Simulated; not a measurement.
# Si2NiCoY, a composed functional: a self-consistent calculation at fixed positions

Program: an electronic-structure code (development build), plane waves with its own PAW datasets. The cell is a crystal's, with a point defect. It was generated, and needn't be a real material.

## Input

Lengths are in Å, energies in eV and positions fractional. Keys for the starting density, mixing and convergence are left out.

```yaml
crystal:
  lattice:
    - [-0.006562, 3.807564, -0.001661]
    - [3.809747, -0.006562, 0.018653]
    - [1.879095, 1.902504, -4.6156]
  atoms:
    - { symbol: Si, position: [0.372307, 0.414342, 0.205889] }
    - { symbol: Si, position: [0.680889, 0.616364, 0.774096] }
    - { symbol: Ni, position: [0.6973, 0.271237, 0.516111] }
    - { symbol: Co, position: [0.233637, 0.759446, 0.501132] }
    - { symbol: "Y", position: [0.118287, 0.022845, 0.054448] }
kpoints:
  mp_grid: { grid: [5, 5, 4], shift: [0.0, 0.5, 0.5] }
magnetization:
  spin_polarized: false
scf:
  occupations: { method: cold, width: 0.0634 }
  lower_state_search: "off"
hamiltonian:
  pseudopotentials: { kind: paw }
  xc: { exchange: r2scan, correlation: pbe }
basis:
  ecutwfc: 500
```

## Result

- Free energy: -16112.5345 eV per cell, -3222.5069 eV per atom (its zero depends on the PAW datasets)
- Energy extrapolated to zero smearing: -16112.5341 eV per cell
- Valence electrons: 54
- k-points at the start of the run: 50
- Spin: not polarised

Electrons near each atom are the smooth valence density's integral over a sphere (radii in Å: Si 1.40, Ni 1.38, Co 1.39, Y 1.40). The spheres may overlap, only waves up to 11 Å⁻¹ are summed, and the values aren't ionic charges.

| Atom | Electrons |
|---|---|
| Si 1 | 4.46 |
| Si 2 | 4.50 |
| Ni 3 | 18.15 |
| Co 4 | 17.36 |
| Y 5 | 9.45 |

Long-wave Fourier components of the smooth valence density, as its integral over the cell times exp(-iG·r), in electrons:

| h k l | d, Å | Re | Im |
|---|---|---|---|
| 0 0 1 | 4.624 | -22.3 | -0.85 |
| 0 1 0 | 3.535 | 2.42 | -1.55 |
| 1 0 1 | 3.522 | 1.84 | -5.96 |
| 1 0 0 | 3.520 | -0.57 | -3.76 |
| 0 1 1 | 3.510 | 5.59 | -2.25 |
| 1 -1 0 | 2.698 | -18.0 | -10.5 |
| 1 1 1 | 2.688 | -21.7 | -6.30 |
| 0 1 -1 | 2.408 | 3.94 | 1.69 |
| 1 0 2 | 2.397 | 0.11 | -2.96 |
| 1 0 -1 | 2.395 | 7.97 | -1.63 |
| 0 1 2 | 2.385 | -0.20 | -3.12 |
| 1 -1 1 | 2.338 | 24.4 | 2.92 |
| 1 1 0 | 2.330 | 24.7 | -0.02 |
| 1 -1 -1 | 2.323 | 24.1 | 7.22 |

This state isn't known to be the ground state.
